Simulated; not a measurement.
# F3KMn, a composed functional: a self-consistent calculation at fixed positions

Program: an electronic-structure code (development build), plane waves with its own PAW datasets. The cell is strained, with displaced atoms. It was generated, and needn't be a real material.

## Input

Lengths are in Å, energies in eV and positions fractional. Keys for the starting density, mixing and convergence are left out.

```yaml
crystal:
  lattice:
    - [4.270036, 0.00193, 0.017974]
    - [0.00193, 4.335911, -0.012565]
    - [0.017974, -0.012565, 4.372398]
  atoms:
    - { symbol: F, position: [0.488037, 0.011077, 0.013818] }
    - { symbol: F, position: [0.96274, 0.513782, 0.02993] }
    - { symbol: F, position: [0.012348, 0.973657, 0.512784] }
    - { symbol: K, position: [0.504362, 0.519282, 0.467792] }
    - { symbol: Mn, position: [0.041539, 0.032577, 0.013758] }
kpoints:
  mp_grid: { grid: [4, 4, 4], shift: [0.0, 0.5, 0.5] }
magnetization:
  spin_polarized: true
scf:
  occupations: { method: fermi_dirac, width: 0.0145 }
hamiltonian:
  pseudopotentials: { kind: paw }
  xc: { exchange: { slater: 0.56, pbe: 0.44 }, correlation: pbesol }
basis:
  ecutwfc: 420
```

## Result

- Free energy: -7755.2001 eV per cell, -1551.0400 eV per atom (its zero depends on the PAW datasets)
- Energy extrapolated to zero smearing: -7755.2001 eV per cell
- Valence electrons: 45
- k-points at the start of the run: 32
- Spin: collinear
- Total spin moment of the cell: about 5.0 μB

Electrons near each atom are the smooth valence density's integral over a sphere (radii in Å: F 0.96, K 1.40, Mn 1.40). The spheres may overlap, only waves up to 11 Å⁻¹ are summed, and the values aren't ionic charges. The spin moments are the program's own, from other spheres that don't overlap.

| Atom | Electrons | Spin moment, μB |
|---|---|---|
| F 1 | 6.69 | 0.08 |
| F 2 | 6.66 | 0.07 |
| F 3 | 6.65 | 0.07 |
| K 4 | 7.80 | 0.00 |
| Mn 5 | 14.14 | 3.90 |

Long-wave Fourier components of the smooth valence density, as its integral over the cell times exp(-iG·r), in electrons:

| h k l | d, Å | Re | Im |
|---|---|---|---|
| 0 0 1 | 4.372 | 11.9 | -3.60 |
| 0 1 0 | 4.336 | 11.6 | -0.51 |
| 1 0 0 | 4.270 | 11.3 | -2.43 |
| 0 1 -1 | 3.088 | 9.88 | -4.73 |
| 0 1 1 | 3.070 | 9.68 | -2.41 |
| 1 0 1 | 3.068 | 9.35 | -1.47 |
| 1 1 0 | 3.044 | 8.81 | -5.81 |
| 1 0 -1 | 3.042 | 9.23 | -1.61 |
| 1 -1 0 | 3.041 | 10.1 | -4.01 |
| 1 -1 1 | 2.508 | -9.25 | -1.91 |
| 1 1 1 | 2.500 | -11.0 | -4.51 |
| 1 1 -1 | 2.496 | -9.63 | -4.88 |
| 1 -1 -1 | 2.485 | -8.71 | -1.98 |
| 0 0 2 | 2.186 | 23.9 | -3.12 |

This state isn't known to be the ground state.
